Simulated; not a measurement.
# CrKS2, a composed functional: a self-consistent calculation at fixed positions

Program: an electronic-structure code (development build), plane waves with its own PAW datasets. The cell is a known structure type with other elements put in, at an estimated volume. It was generated, and needn't be a real material.

## Input

Lengths are in Å, energies in eV and positions fractional. Keys for the starting density, mixing and convergence are left out.

```yaml
crystal:
  lattice:
    - [3.882996, 0.0, 0.0]
    - [-1.941498, 3.362775, 0.0]
    - [0.0, -2.241847, 7.04326]
  atoms:
    - { symbol: Cr, position: [0.5, 0.0, 0.5], spin: 3.0 }
    - { symbol: K, position: [0.0, 0.0, 0.0] }
    - { symbol: S, position: [0.23444, 0.46888, 0.70332] }
    - { symbol: S, position: [0.76556, 0.53112, 0.29668] }
kpoints:
  mp_grid: { grid: [3, 3, 2], shift: [0, 0, 0] }
magnetization:
  spin_polarized: true
scf:
  occupations: { method: cold, width: 0.1674 }
hamiltonian:
  pseudopotentials: { kind: paw }
  xc: { preset: r2scan0, exx: 0.174 }
basis:
  ecutwfc: 500
```

## Result

The hybrid ran on the mesh above. Its free energy and density were then corrected to a 5×6×3 mesh, by adding the change that an r2SCAN run showed between the two meshes.

- Free energy: -6739.8331 eV per cell, -1684.9583 eV per atom (its zero depends on the PAW datasets)
- Valence electrons: 35
- k-points at the start of the run: 8
- Spin: collinear
- Total spin moment of the cell: about 3.0 μB

Electrons near each atom are the smooth valence density's integral over a sphere (radii in Å: Cr 1.40, K 1.40, S 1.32). The spheres may overlap, only waves up to 11 Å⁻¹ are summed, and the values aren't ionic charges. The spin moments are the program's own, from other spheres that don't overlap.

| Atom | Electrons | Spin moment, μB |
|---|---|---|
| Cr 1 | 12.68 | 3.24 |
| K 2 | 7.89 | -0.01 |
| S 3 | 5.28 | -0.21 |
| S 4 | 5.28 | -0.21 |

Long-wave Fourier components of the smooth valence density, as its integral over the cell times exp(-iG·r), in electrons:

| h k l | d, Å | Re | Im |
|---|---|---|---|
| 0 0 1 | 7.043 | -7.94 | 0.00 |
| 0 0 2 | 3.522 | 10.2 | 0.00 |
| 1 0 0 | 3.321 | -3.69 | 0.00 |
| 1 -1 0 | 3.321 | -3.69 | 0.00 |
| 0 1 -1 | 3.321 | -3.69 | 0.00 |
| 0 1 0 | 3.204 | 9.15 | 0.00 |
| 1 0 -1 | 3.204 | 9.15 | 0.00 |
| 1 -1 1 | 3.204 | 9.15 | 0.00 |
| 1 0 1 | 2.837 | 18.1 | 0.00 |
| 1 -1 -1 | 2.837 | 18.1 | 0.00 |
| 0 1 -2 | 2.837 | 18.1 | 0.00 |
| 0 1 1 | 2.631 | -2.16 | 0.00 |
| 1 0 -2 | 2.631 | -2.16 | 0.00 |
| 1 -1 2 | 2.631 | -2.16 | 0.00 |

This state isn't known to be the ground state. A hybrid can settle in a wrong state on a partly filled d or f shell, so these values are doubtful.
